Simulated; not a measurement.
# O3NiPb, a composed functional: a self-consistent calculation at fixed positions

Program: an electronic-structure code (development build), plane waves with its own PAW datasets. The cell is a known structure type with other elements put in, at an estimated volume. It was generated, and needn't be a real material.

## Input

Lengths are in Å, energies in eV and positions fractional. Keys for the starting density, mixing and convergence are left out.

```yaml
crystal:
  lattice:
    - [3.8465962, 0.0, 0.0]
    - [0.0, 3.8465962, 0.0]
    - [0.0, 0.0, 3.8465962]
  atoms:
    - { symbol: O, position: [0.5, 0.5, 0.0] }
    - { symbol: O, position: [0.0, 0.5, 0.5] }
    - { symbol: O, position: [0.5, 0.0, 0.5] }
    - { symbol: Ni, position: [0.5, 0.5, 0.5], spin: 2.0 }
    - { symbol: Pb, position: [0.0, 0.0, 0.0] }
kpoints:
  mp_grid: { grid: [5, 5, 5], shift: [0, 0, 0] }
magnetization:
  spin_polarized: true
scf:
  occupations: { method: fermi_dirac, width: 0.0305 }
hamiltonian:
  pseudopotentials: { kind: paw }
  xc:
    exchange: pbe
    correlation: pbe
    exx: { coeff: 0.317, omega: 0.212 }
basis:
  ecutwfc: 420
```

## Result

- Free energy: -19445.2943 eV per cell, -3889.0589 eV per atom (its zero depends on the PAW datasets)
- Energy extrapolated to zero smearing: -19445.2936 eV per cell
- Valence electrons: 50
- k-points at the start of the run: 10
- Spin: collinear
- Total spin moment of the cell: about 0.0 μB

Electrons near each atom are the smooth valence density's integral over a sphere (radii in Å: O 0.95, Ni 1.38, Pb 1.40). The spheres may overlap, only waves up to 11 Å⁻¹ are summed, and the values aren't ionic charges. The spin moments are the program's own, from other spheres that don't overlap.

| Atom | Electrons | Spin moment, μB |
|---|---|---|
| O 1 | 5.64 | -0.35 |
| O 2 | 5.64 | -0.35 |
| O 3 | 5.64 | -0.35 |
| Ni 4 | 18.48 | 1.15 |
| Pb 5 | 11.62 | -0.12 |

Long-wave Fourier components of the smooth valence density, as the integral over the cell of the density times exp(-iG·r), in electrons:

| h k l | d, Å | Re | Im |
|---|---|---|---|
| 0 0 1 | 3.847 | -10.6 | 0.00 |
| 0 1 0 | 3.847 | -10.6 | 0.00 |
| 1 0 0 | 3.847 | -10.6 | 0.00 |
| 0 1 1 | 2.720 | 15.2 | 0.00 |
| 0 1 -1 | 2.720 | 15.2 | 0.00 |
| 1 0 1 | 2.720 | 15.2 | 0.00 |
| 1 0 -1 | 2.720 | 15.2 | 0.00 |
| 1 1 0 | 2.720 | 15.2 | 0.00 |
| 1 -1 0 | 2.720 | 15.2 | 0.00 |
| 1 1 1 | 2.221 | 4.18 | 0.00 |
| 1 1 -1 | 2.221 | 4.18 | 0.00 |
| 1 -1 1 | 2.221 | 4.18 | 0.00 |
| 1 -1 -1 | 2.221 | 4.18 | 0.00 |
| 0 0 2 | 1.923 | 22.6 | 0.00 |

This state isn't known to be the ground state.
